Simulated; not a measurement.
# Yb2Au2P2, PBE: a self-consistent calculation at fixed positions

Program: an electronic-structure code (development build), plane waves with its own PAW datasets. The cell is a known structure type with other elements put in, then strained and with its atoms displaced. It was generated, and needn't be a real material.

## Input

Lengths are in Å, energies in eV and positions fractional. Keys for the starting density, mixing and convergence are left out.

```yaml
crystal:
  lattice:
    - [4.165983, -0.002007, 0.028186]
    - [-2.084729, 3.595299, -0.012584]
    - [0.050617, 0.003128, 7.498456]
  atoms:
    - { symbol: Yb, position: [0.004726, 0.991829, 0.247816] }
    - { symbol: Yb, position: [0.004393, 0.00071, 0.745396] }
    - { symbol: Au, position: [0.357938, 0.668016, 0.044915] }
    - { symbol: Au, position: [0.681776, 0.336131, 0.550359] }
    - { symbol: P, position: [0.298873, 0.641041, 0.482446] }
    - { symbol: P, position: [0.674036, 0.336985, 0.978825] }
kpoints:
  mp_grid: { grid: [5, 5, 3], shift: [0.0, 0.5, 0.0] }
magnetization:
  spin_polarized: false
scf:
  occupations: { method: fermi_dirac }
  lower_state_search: "off"
hamiltonian:
  pseudopotentials: { kind: paw }
  xc: pbe
basis:
  ecutwfc: 420
```

## Result

- Free energy: -55404.4760 eV per cell, -9234.0793 eV per atom (its zero depends on the PAW datasets)
- Energy extrapolated to zero smearing: -55404.4076 eV per cell
- Valence electrons: 96
- k-points at the start of the run: 38
- Spin: not polarised

Electrons near each atom are the smooth valence density's integral over a sphere (radii in Å: Yb 1.40, Au 1.40, P 1.39). The spheres may overlap, only waves up to 11 Å⁻¹ are summed, and the values aren't ionic charges.

| Atom | Electrons |
|---|---|
| Yb 1 | 22.17 |
| Yb 2 | 22.20 |
| Au 3 | 18.18 |
| Au 4 | 18.21 |
| P 5 | 4.86 |
| P 6 | 4.81 |

Long-wave Fourier components of the smooth valence density, as its integral over the cell times exp(-iG·r), in electrons:

| h k l | d, Å | Re | Im |
|---|---|---|---|
| 0 0 1 | 7.498 | -0.17 | 0.66 |
| 0 0 2 | 3.749 | -9.13 | -15.9 |
| 1 -1 0 | 3.606 | 20.9 | -0.51 |
| 1 0 0 | 3.603 | 20.3 | 0.55 |
| 0 1 0 | 3.594 | 19.8 | 0.83 |
| 1 -1 1 | 3.264 | 8.06 | 16.6 |
| 1 0 1 | 3.263 | -10.1 | -15.8 |
| 0 1 1 | 3.242 | 7.97 | 16.9 |
| 0 1 -1 | 3.240 | -7.59 | 17.5 |
| 1 -1 -1 | 3.235 | -3.82 | 18.2 |
| 1 0 -1 | 3.232 | 3.61 | -16.7 |
| 1 -1 2 | 2.614 | -39.0 | 6.56 |
| 1 0 2 | 2.614 | -38.6 | 5.92 |
| 0 1 2 | 2.596 | -40.0 | 3.76 |

This state isn't known to be the ground state.
